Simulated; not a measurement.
# Fe2Ni6, BLYP: a self-consistent calculation at fixed positions

Program: an electronic-structure code (development build), plane waves with its own PAW datasets. The cell is strained, with displaced atoms. It was generated, and needn't be a real material.

## Input

Lengths are in Å, energies in eV and positions fractional. Keys for the starting density, mixing and convergence are left out.

```yaml
crystal:
  lattice:
    - [6.785257, -0.187247, -0.113605]
    - [-0.093624, 3.483864, 0.063028]
    - [-0.056803, 0.063028, 3.441147]
  atoms:
    - { symbol: Fe, position: [0.01574, 0.983161, 0.993004] }
    - { symbol: Fe, position: [0.527876, 0.0599, 0.069735] }
    - { symbol: Ni, position: [0.976188, 0.532028, 0.497119] }
    - { symbol: Ni, position: [0.494463, 0.390203, 0.553893] }
    - { symbol: Ni, position: [0.227526, 0.016356, 0.427697] }
    - { symbol: Ni, position: [0.747181, 0.046515, 0.58271] }
    - { symbol: Ni, position: [0.271651, 0.555088, 0.922997] }
    - { symbol: Ni, position: [0.761621, 0.481769, 0.004689] }
kpoints:
  mp_grid: { grid: [3, 5, 5], shift: [0.0, 0.5, 0.0] }
magnetization:
  spin_polarized: false
scf:
  occupations: { method: cold, width: 0.0277 }
  lower_state_search: "off"
hamiltonian:
  pseudopotentials: { kind: paw }
  xc: blyp
basis:
  ecutwfc: 420
```

## Result

- Free energy: -44060.2773 eV per cell, -5507.5347 eV per atom (its zero depends on the PAW datasets)
- Energy extrapolated to zero smearing: -44060.2771 eV per cell
- Valence electrons: 140
- k-points at the start of the run: 38
- Spin: not polarised

Electrons near each atom are the smooth valence density's integral over a sphere (radii in Å: Fe 1.40, Ni 1.38). The spheres may overlap, only waves up to 11 Å⁻¹ are summed, and the values aren't ionic charges.

| Atom | Electrons |
|---|---|
| Fe 1 | 16.49 |
| Fe 2 | 16.76 |
| Ni 3 | 18.32 |
| Ni 4 | 18.72 |
| Ni 5 | 18.41 |
| Ni 6 | 18.58 |
| Ni 7 | 18.17 |
| Ni 8 | 18.56 |

Long-wave Fourier components of the smooth valence density, as its integral over the cell times exp(-iG·r), in electrons:

| h k l | d, Å | Re | Im |
|---|---|---|---|
| 1 0 0 | 6.775 | 1.01 | 3.33 |
| 0 1 0 | 3.478 | -1.36 | -12.0 |
| 0 0 1 | 3.438 | -2.90 | 7.01 |
| 2 0 0 | 3.388 | -4.70 | 0.07 |
| 1 -1 0 | 3.164 | -8.51 | -18.4 |
| 1 0 -1 | 3.106 | 3.35 | 2.38 |
| 1 1 0 | 3.029 | 9.45 | 13.9 |
| 1 0 1 | 3.027 | -6.57 | -0.30 |
| 2 -1 0 | 2.494 | 0.20 | -12.4 |
| 0 1 1 | 2.489 | -3.80 | -1.93 |
| 2 0 -1 | 2.452 | -1.73 | 4.37 |
| 0 1 -1 | 2.404 | -4.26 | 19.7 |
| 1 -1 -1 | 2.384 | 14.3 | 2.67 |
| 2 0 1 | 2.376 | -10.3 | -6.96 |

This state isn't known to be the ground state.
